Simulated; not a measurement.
# ClLi2F2, r2SCAN: a self-consistent calculation at fixed positions

Program: an electronic-structure code (development build), plane waves with its own PAW datasets. The cell is a known structure type with other elements put in, then strained and with its atoms displaced. It was generated, and needn't be a real material.

## Input

Lengths are in Å, energies in eV and positions fractional. Keys for the starting density, mixing and convergence are left out.

```yaml
crystal:
  lattice:
    - [-0.030699, 3.234092, 0.001379]
    - [4.040052, -0.038594, -0.033216]
    - [2.046214, 1.595582, -5.123979]
  atoms:
    - { symbol: Cl, position: [0.967724, 0.039252, 0.021866] }
    - { symbol: Li, position: [0.256274, 0.22345, 0.508866] }
    - { symbol: Li, position: [0.758774, 0.689461, 0.551447] }
    - { symbol: F, position: [0.651295, 0.128113, 0.749688] }
    - { symbol: F, position: [0.328465, 0.863045, 0.274471] }
kpoints:
  mp_grid: { grid: [6, 5, 4], shift: [0.5, 0.0, 0.5] }
magnetization:
  spin_polarized: false
scf:
  occupations: { method: fermi_dirac, width: 0.0117 }
  lower_state_search: "off"
hamiltonian:
  pseudopotentials: { kind: paw }
  xc: r2scan
basis:
  ecutwfc: 500
```

## Result

- Free energy: -3112.6773 eV per cell, -622.5355 eV per atom (its zero depends on the PAW datasets)
- Energy extrapolated to zero smearing: -3112.6757 eV per cell
- Valence electrons: 27
- k-points at the start of the run: 60
- Spin: not polarised

Electrons near each atom are the smooth valence density's integral over a sphere (radii in Å: Cl 1.28, Li 1.40, F 0.96). The spheres may overlap, only waves up to 11 Å⁻¹ are summed, and the values aren't ionic charges.

| Atom | Electrons |
|---|---|
| Cl 1 | 6.29 |
| Li 2 | 2.83 |
| Li 3 | 2.79 |
| F 4 | 6.74 |
| F 5 | 6.72 |

Long-wave Fourier components of the smooth valence density, as its integral over the cell times exp(-iG·r), in electrons:

| h k l | d, Å | Re | Im |
|---|---|---|---|
| 0 0 1 | 5.107 | 0.08 | 0.17 |
| 0 1 1 | 3.777 | 12.3 | -2.09 |
| 0 1 0 | 3.735 | 12.0 | -1.01 |
| 1 0 0 | 3.083 | -2.17 | 0.35 |
| 1 0 1 | 3.082 | -5.71 | 0.44 |
| 0 1 2 | 2.625 | -5.11 | -0.38 |
| 0 1 -1 | 2.583 | -4.70 | -0.79 |
| 0 0 2 | 2.554 | -4.05 | -0.45 |
| 1 -1 0 | 2.548 | -4.18 | -0.27 |
| 1 1 1 | 2.501 | -3.73 | -0.52 |
| 1 0 -1 | 2.345 | 10.7 | 1.94 |
| 1 0 2 | 2.344 | 9.41 | -1.08 |
| 1 -1 -1 | 2.290 | 0.90 | 1.81 |
| 1 -1 1 | 2.270 | -1.55 | 2.21 |

This state isn't known to be the ground state.
